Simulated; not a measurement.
# In2Ge4S8Cl2, r2SCAN: a self-consistent calculation at fixed positions

Program: an electronic-structure code (development build), plane waves with its own PAW datasets. The cell is a known structure type with other elements put in, then strained and with its atoms displaced. It was generated, and needn't be a real material.

## Input

Lengths are in Å, energies in eV and positions fractional. Keys for the starting density, mixing and convergence are left out.

```yaml
crystal:
  lattice:
    - [-0.001186, 3.658591, 0.000432]
    - [9.446042, -1.832356, -0.014553]
    - [-4.349532, 1.829571, -9.598222]
  atoms:
    - { symbol: In, position: [0.147786, 0.888695, 0.56536] }
    - { symbol: In, position: [0.854047, 0.117325, 0.443206] }
    - { symbol: Ge, position: [0.472016, 0.685146, 0.770716] }
    - { symbol: Ge, position: [0.547049, 0.318581, 0.221144] }
    - { symbol: Ge, position: [0.769531, 0.697164, 0.088469] }
    - { symbol: Ge, position: [0.17676, 0.311864, 0.91326] }
    - { symbol: S, position: [0.171019, 0.499405, 0.137412] }
    - { symbol: S, position: [0.816812, 0.510804, 0.873351] }
    - { symbol: S, position: [0.407813, 0.825042, 0.021772] }
    - { symbol: S, position: [0.595733, 0.178603, 0.989937] }
    - { symbol: S, position: [0.052866, 0.864988, 0.782691] }
    - { symbol: S, position: [0.985057, 0.150403, 0.215161] }
    - { symbol: Cl, position: [0.630407, 0.67892, 0.47015] }
    - { symbol: Cl, position: [0.420895, 0.322107, 0.528439] }
    - { symbol: S, position: [0.287336, 0.927003, 0.346474] }
    - { symbol: S, position: [0.686355, 0.079415, 0.651467] }
kpoints:
  mp_grid: { grid: [5, 2, 2], shift: [0.5, 0.0, 0.0] }
magnetization:
  spin_polarized: false
scf:
  occupations: { method: fermi_dirac, width: 0.0228 }
  lower_state_search: "off"
hamiltonian:
  pseudopotentials: { kind: paw }
  xc: r2scan
basis:
  ecutwfc: 500
```

## Result

- Free energy: -37853.6245 eV per cell, -2365.8515 eV per atom (its zero depends on the PAW datasets)
- Energy extrapolated to zero smearing: -37853.6187 eV per cell
- Valence electrons: 144
- k-points at the start of the run: 12
- Spin: not polarised

Electrons near each atom are the smooth valence density's integral over a sphere (radii in Å: In 1.40, Ge 1.40, S 1.32, Cl 1.28). The spheres may overlap, only waves up to 11 Å⁻¹ are summed, and the values aren't ionic charges.

| Atom | Electrons |
|---|---|
| In 1 | 11.67 |
| In 2 | 11.65 |
| Ge 3 | 12.68 |
| Ge 4 | 12.88 |
| Ge 5 | 12.85 |
| Ge 6 | 12.73 |
| S 7 | 5.24 |
| S 8 | 5.30 |
| S 9 | 5.30 |
| S 10 | 5.33 |
| S 11 | 5.36 |
| S 12 | 5.31 |
| Cl 13 | 6.27 |
| Cl 14 | 6.27 |
| S 15 | 5.47 |
| S 16 | 5.52 |

Long-wave Fourier components of the smooth valence density, as its integral over the cell times exp(-iG·r), in electrons:

| h k l | d, Å | Re | Im |
|---|---|---|---|
| 0 0 1 | 9.605 | 5.84 | -0.14 |
| 0 1 0 | 8.610 | 2.76 | -0.16 |
| 0 1 -1 | 8.338 | -9.24 | -0.67 |
| 0 1 1 | 5.401 | -40.6 | 0.88 |
| 0 1 -2 | 5.202 | -4.46 | -0.26 |
| 0 0 2 | 4.803 | 9.69 | -2.63 |
| 0 2 -1 | 4.719 | -14.8 | 0.52 |
| 0 2 0 | 4.305 | -29.4 | 0.82 |
| 0 2 -2 | 4.169 | -2.78 | -2.08 |
| 0 1 2 | 3.610 | 20.7 | -1.92 |
| 1 -1 1 | 3.574 | -9.10 | 2.64 |
| 1 0 0 | 3.573 | -9.06 | 2.48 |
| 0 1 -3 | 3.509 | -22.8 | 2.43 |
| 1 -1 0 | 3.466 | 16.1 | 0.91 |

This state isn't known to be the ground state.
